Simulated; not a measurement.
# Cs, PBE with spin-orbit coupling: a self-consistent calculation at fixed positions

Program: an electronic-structure code (development build), plane waves with its own PAW datasets. The cell matches entry 9012722 of the Crystallography Open Database, at 0.977 times its volume per atom.

## Input

Lengths are in Å, energies in eV and positions fractional. Keys for the starting density, mixing and convergence are left out.

```yaml
crystal:
  lattice:
    - [0.0, 3.20745424, 3.20745424]
    - [3.20745424, 0.0, 3.20745424]
    - [3.20745424, 3.20745424, 0.0]
  atoms:
    - { symbol: Cs, position: [0.0, 0.0, 0.0] }
kpoints:
  mp_grid: { grid: [5, 5, 5], shift: [0.0, 0.0, 0.0] }
magnetization:
  noncollinear: true
  spin_orbit: true
scf:
  occupations: { method: fermi_dirac }
hamiltonian:
  pseudopotentials: { kind: paw_fr }
  xc: pbe
basis:
  ecutwfc: 420
```

## Result

- Free energy: -5674.7568 eV per cell, -5674.7568 eV per atom (its zero depends on the PAW datasets)
- Energy extrapolated to zero smearing: -5674.7356 eV per cell
- Valence electrons: 9
- k-points at the start of the run: 10
- Spin: spinor wavefunctions, with every site's spin moment under 0.01 μB

Electrons near each atom are the smooth valence density's integral over a sphere (radii in Å: Cs 1.40). The spheres may overlap, only waves up to 11 Å⁻¹ are summed, and the values aren't ionic charges.

| Atom | Electrons |
|---|---|
| Cs 1 | 6.67 |

Long-wave Fourier components of the smooth valence density, as its integral over the cell times exp(-iG·r), in electrons:

| h k l | d, Å | Re | Im |
|---|---|---|---|
| 0 0 1 | 3.704 | 4.17 | 0.00 |
| 0 1 0 | 3.704 | 4.17 | 0.00 |
| 1 0 0 | 3.704 | 4.17 | 0.00 |
| 1 1 1 | 3.704 | 4.17 | 0.00 |
| 0 1 1 | 3.208 | 3.41 | 0.00 |
| 1 0 1 | 3.208 | 3.41 | 0.00 |
| 1 1 0 | 3.208 | 3.41 | 0.00 |
| 0 1 -1 | 2.268 | 1.31 | 0.00 |
| 1 0 -1 | 2.268 | 1.31 | 0.00 |
| 1 1 2 | 2.268 | 1.31 | 0.00 |
| 1 2 1 | 2.268 | 1.31 | 0.00 |
| 1 -1 0 | 2.268 | 1.31 | 0.00 |
| 2 1 1 | 2.268 | 1.31 | 0.00 |
| 0 1 2 | 1.934 | 0.48 | 0.00 |

This state isn't known to be the ground state.
